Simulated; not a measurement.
# RuSi2S2CuSc, PBEsol +U: a self-consistent calculation at fixed positions

Program: an electronic-structure code (development build), plane waves with its own PAW datasets. The cell is a stack of two films. It was generated, and needn't be a real material.

## Input

Lengths are in Å, energies in eV and positions fractional. Keys for the starting density, mixing and convergence are left out.

```yaml
crystal:
  lattice:
    - [3.636512, 0.012013, 0.004957]
    - [1.80785, -3.168723, -0.002271]
    - [0.014759, 0.01633, 10.890217]
  atoms:
    - { symbol: Ru, position: [0.120652, 0.34217, 0.081136], spin: 2.0 }
    - { symbol: Si, position: [0.563392, 0.628872, 0.239075] }
    - { symbol: Si, position: [0.930605, 0.86731, 0.270156] }
    - { symbol: S, position: [0.149916, 0.743706, 0.473386] }
    - { symbol: S, position: [0.50792, 0.114161, 0.756733] }
    - { symbol: Cu, position: [0.216146, 0.707837, 0.857599], spin: 1.0 }
    - { symbol: Sc, position: [0.906315, 0.389856, 0.60431] }
kpoints:
  mp_grid: { grid: [6, 6, 2], shift: [0.0, 0.5, 0.5] }
magnetization:
  spin_polarized: true
scf:
  occupations: { method: gaussian, width: 0.0167 }
hamiltonian:
  pseudopotentials: { kind: paw }
  xc: pbesol
  hubbard:
    projectors: all-electron-ortho-atomic
    sites:
      - { species: Cu, l: d, u_eff: 6.84 }
      - { species: Ru, l: d, u_eff: 0.84 }
basis:
  ecutwfc: 420
```

## Result

- Free energy: -17527.6775 eV per cell, -2503.9539 eV per atom (its zero depends on the PAW datasets)
- Energy extrapolated to zero smearing: -17527.6773 eV per cell
- Valence electrons: 66
- k-points at the start of the run: 36
- Spin: collinear
- Total spin moment of the cell: about 1.3 μB

Electrons near each atom are the smooth valence density's integral over a sphere (radii in Å: Ru 1.40, Si 1.40, S 1.32, Cu 1.40, Sc 1.40). The spheres may overlap, only waves up to 11 Å⁻¹ are summed, and the values aren't ionic charges. The spin moments are the program's own, from other spheres that don't overlap.

| Atom | Electrons | Spin moment, μB |
|---|---|---|
| Ru 1 | 14.76 | 1.18 |
| Si 2 | 4.17 | 0.00 |
| Si 3 | 4.15 | 0.00 |
| S 4 | 5.50 | 0.00 |
| S 5 | 5.49 | 0.01 |
| Cu 6 | 18.51 | 0.01 |
| Sc 7 | 9.65 | -0.02 |

Long-wave Fourier components of the smooth valence density, as its integral over the cell times exp(-iG·r), in electrons:

| h k l | d, Å | Re | Im |
|---|---|---|---|
| 0 0 1 | 10.890 | 11.3 | 10.8 |
| 0 0 2 | 5.445 | 0.06 | -1.02 |
| 0 0 3 | 3.630 | -14.1 | 0.68 |
| 0 1 0 | 3.175 | -12.6 | 4.67 |
| 1 0 0 | 3.164 | 14.8 | -19.0 |
| 1 1 0 | 3.147 | 2.54 | 2.05 |
| 0 1 -1 | 3.050 | 5.44 | 3.53 |
| 0 1 1 | 3.045 | -11.9 | 0.94 |
| 1 0 1 | 3.042 | 8.27 | -16.1 |
| 1 0 -1 | 3.036 | -4.18 | -14.7 |
| 1 1 1 | 3.024 | -5.01 | 16.0 |
| 1 1 -1 | 3.022 | 3.53 | -5.47 |
| 0 1 -2 | 2.746 | 19.2 | -10.5 |
| 1 0 2 | 2.741 | 19.2 | -8.55 |

This state isn't known to be the ground state.
